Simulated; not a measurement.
# Pt8La2Si2, a composed functional: a self-consistent calculation at fixed positions

Program: an electronic-structure code (development build), plane waves with its own PAW datasets. The cell is a known structure type with other elements put in, at an estimated volume. It was generated, and needn't be a real material.

## Input

Lengths are in Å, energies in eV and positions fractional. Keys for the starting density, mixing and convergence are left out.

```yaml
crystal:
  lattice:
    - [2.905971, 5.033285, 0.0]
    - [-2.905971, 5.033285, 0.0]
    - [0.0, 0.0, 7.698519]
  atoms:
    - { symbol: Pt, position: [0.5, 0.5, 0.30512] }
    - { symbol: Pt, position: [0.5, 0.0, 0.30512] }
    - { symbol: Pt, position: [0.0, 0.5, 0.30512] }
    - { symbol: Pt, position: [0.0, 0.5, 0.69488] }
    - { symbol: Pt, position: [0.5, 0.0, 0.69488] }
    - { symbol: Pt, position: [0.5, 0.5, 0.69488] }
    - { symbol: La, position: [0.0, 0.0, 0.5] }
    - { symbol: Pt, position: [0.3333, 0.3334, 0.0] }
    - { symbol: Pt, position: [0.6666, 0.6667, 0.0] }
    - { symbol: La, position: [0.0, 0.0, 0.0] }
    - { symbol: Si, position: [0.3333, 0.3334, 0.5] }
    - { symbol: Si, position: [0.6666, 0.6667, 0.5] }
kpoints:
  mp_grid: { grid: [4, 4, 3], shift: [0.0, 0.0, 0.5] }
magnetization:
  spin_polarized: false
scf:
  occupations: { method: cold, width: 0.0137 }
  lower_state_search: "off"
hamiltonian:
  pseudopotentials: { kind: paw }
  xc: { exchange: { rpbe: 0.61, rpw86: 0.39 }, correlation: pbesol }
basis:
  ecutwfc: 420
```

## Result

- Free energy: -114494.5353 eV per cell, -9541.2113 eV per atom (its zero depends on the PAW datasets)
- Energy extrapolated to zero smearing: -114494.5350 eV per cell
- Valence electrons: 174
- k-points at the start of the run: 14
- Spin: not polarised

Electrons near each atom are the smooth valence density's integral over a sphere (radii in Å: Pt 1.40, La 1.40, Si 1.40). The spheres may overlap, only waves up to 11 Å⁻¹ are summed, and the values aren't ionic charges.

| Atom | Electrons |
|---|---|
| Pt 1 | 17.26 |
| Pt 2 | 17.27 |
| Pt 3 | 17.27 |
| Pt 4 | 17.27 |
| Pt 5 | 17.27 |
| Pt 6 | 17.26 |
| La 7 | 8.22 |
| Pt 8 | 16.85 |
| Pt 9 | 16.85 |
| La 10 | 8.06 |
| Si 11 | 5.25 |
| Si 12 | 5.25 |

Long-wave Fourier components of the smooth valence density, as its integral over the cell times exp(-iG·r), in electrons:

| h k l | d, Å | Re | Im |
|---|---|---|---|
| 0 0 1 | 7.699 | -7.16 | 0.00 |
| 0 1 0 | 5.033 | -32.8 | 0.01 |
| 1 0 0 | 5.033 | -32.8 | -0.01 |
| 1 1 0 | 5.033 | -32.8 | 0.00 |
| 0 1 1 | 4.213 | -2.40 | 0.00 |
| 0 1 -1 | 4.213 | -2.40 | 0.00 |
| 1 0 1 | 4.213 | -2.40 | 0.00 |
| 1 0 -1 | 4.213 | -2.40 | 0.00 |
| 1 1 1 | 4.213 | -2.40 | 0.00 |
| 1 1 -1 | 4.213 | -2.40 | 0.00 |
| 0 0 2 | 3.849 | -18.7 | 0.00 |
| 0 1 2 | 3.058 | 12.9 | 0.00 |
| 0 1 -2 | 3.058 | 12.9 | 0.00 |
| 1 0 2 | 3.058 | 12.9 | 0.00 |

This state isn't known to be the ground state.
